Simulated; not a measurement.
# Au4Na4Mg4As4H12, a composed functional: a self-consistent calculation at fixed positions

Program: an electronic-structure code (development build), plane waves with its own PAW datasets. The cell is a stack of two films. It was generated, and needn't be a real material.

## Input

Lengths are in Å, energies in eV and positions fractional. Keys for the starting density, mixing and convergence are left out.

```yaml
crystal:
  lattice:
    - [6.918403, -0.061836, -0.165579]
    - [0.079439, -8.668435, 0.163007]
    - [-0.231033, -0.177044, 9.526447]
  atoms:
    - { symbol: Au, position: [0.136085, 0.854248, 0.346893] }
    - { symbol: Au, position: [0.116888, 0.359757, 0.118051] }
    - { symbol: Au, position: [0.640822, 0.615113, 0.351704] }
    - { symbol: Au, position: [0.61915, 0.110376, 0.112357] }
    - { symbol: Na, position: [0.918171, 0.161827, 0.350714] }
    - { symbol: Na, position: [0.342635, 0.65369, 0.116371] }
    - { symbol: Na, position: [0.421395, 0.309077, 0.348982] }
    - { symbol: Na, position: [0.83963, 0.813526, 0.107927] }
    - { symbol: Mg, position: [0.020767, 0.548003, 0.343249] }
    - { symbol: Mg, position: [0.243798, 0.046166, 0.114079] }
    - { symbol: Mg, position: [0.515762, 0.920602, 0.35343] }
    - { symbol: Mg, position: [0.739544, 0.420955, 0.119601] }
    - { symbol: As, position: [0.185171, 0.998409, 0.932613] }
    - { symbol: As, position: [0.189089, 0.501121, 0.928433] }
    - { symbol: As, position: [0.686158, 0.754883, 0.703087] }
    - { symbol: As, position: [0.677467, 0.254608, 0.701984] }
    - { symbol: H, position: [0.118047, 0.507811, 0.706457] }
    - { symbol: H, position: [0.928343, 0.849167, 0.553021] }
    - { symbol: H, position: [0.748071, 0.50133, 0.708182] }
    - { symbol: H, position: [0.925359, 0.170262, 0.850854] }
    - { symbol: H, position: [0.933798, 0.094993, 0.780146] }
    - { symbol: H, position: [0.431036, 0.099521, 0.617507] }
    - { symbol: H, position: [0.931556, 0.913953, 0.616264] }
    - { symbol: H, position: [0.433096, 0.909469, 0.786816] }
    - { symbol: H, position: [0.252062, 0.503836, 0.705962] }
    - { symbol: H, position: [0.434126, 0.845968, 0.849336] }
    - { symbol: H, position: [0.613485, 0.508751, 0.70561] }
    - { symbol: H, position: [0.430655, 0.165863, 0.562704] }
kpoints:
  mp_grid: { grid: [3, 2, 2], shift: [0.5, 0.5, 0.5] }
magnetization:
  spin_polarized: false
scf:
  occupations: { method: gaussian, width: 0.1768 }
  lower_state_search: "off"
hamiltonian:
  pseudopotentials: { kind: paw }
  xc:
    exchange: { pbe: { weight: 1.0, kappa: 1.246, mu: 0.1809 } }
    correlation: pbe
basis:
  ecutwfc: 420
```

## Result

- Free energy: -85522.8653 eV per cell, -3054.3880 eV per atom (its zero depends on the PAW datasets)
- Energy extrapolated to zero smearing: -85522.7901 eV per cell
- Valence electrons: 224
- k-points at the start of the run: 6
- Spin: not polarised

Electrons near each atom are the smooth valence density's integral over a sphere (radii in Å: Au 1.40, Na 1.40, Mg 1.40, As 1.40, H 0.66). The spheres may overlap, only waves up to 11 Å⁻¹ are summed, and the values aren't ionic charges.

| Atom | Electrons |
|---|---|
| Au 1 | 17.79 |
| Au 2 | 18.02 |
| Au 3 | 17.76 |
| Au 4 | 17.76 |
| Na 5 | 8.25 |
| Na 6 | 8.41 |
| Na 7 | 8.26 |
| Na 8 | 8.23 |
| Mg 9 | 8.85 |
| Mg 10 | 10.13 |
| Mg 11 | 8.82 |
| Mg 12 | 8.81 |
| As 13 | 14.31 |
| As 14 | 14.11 |
| As 15 | 13.59 |
| As 16 | 13.63 |
| H 17 | 0.64 |
| H 18 | 0.71 |
| H 19 | 0.62 |
| H 20 | 0.60 |
| H 21 | 0.60 |
| H 22 | 0.76 |
| H 23 | 0.70 |
| H 24 | 0.72 |
| H 25 | 0.64 |
| H 26 | 0.73 |
| H 27 | 0.62 |
| H 28 | 0.79 |

Long-wave Fourier components of the smooth valence density, as its integral over the cell times exp(-iG·r), in electrons:

| h k l | d, Å | Re | Im |
|---|---|---|---|
| 0 0 1 | 9.513 | 27.1 | -57.9 |
| 0 1 0 | 8.663 | 1.27 | 0.80 |
| 1 0 0 | 6.911 | -0.75 | -0.09 |
| 0 1 1 | 6.530 | 5.23 | -20.9 |
| 0 1 -1 | 6.287 | 0.12 | -22.8 |
| 1 0 -1 | 5.726 | 25.6 | -22.5 |
| 1 0 1 | 5.466 | -0.23 | -36.1 |
| 1 1 0 | 5.455 | -6.10 | -5.40 |
| 1 -1 0 | 5.352 | -7.57 | -5.94 |
| 1 -1 -1 | 4.792 | -5.90 | 9.27 |
| 1 1 -1 | 4.762 | -4.47 | 4.31 |
| 0 0 2 | 4.756 | -20.4 | 0.20 |
| 1 1 1 | 4.703 | -16.4 | 10.8 |
| 1 -1 1 | 4.547 | -16.9 | 18.3 |

This state isn't known to be the ground state.
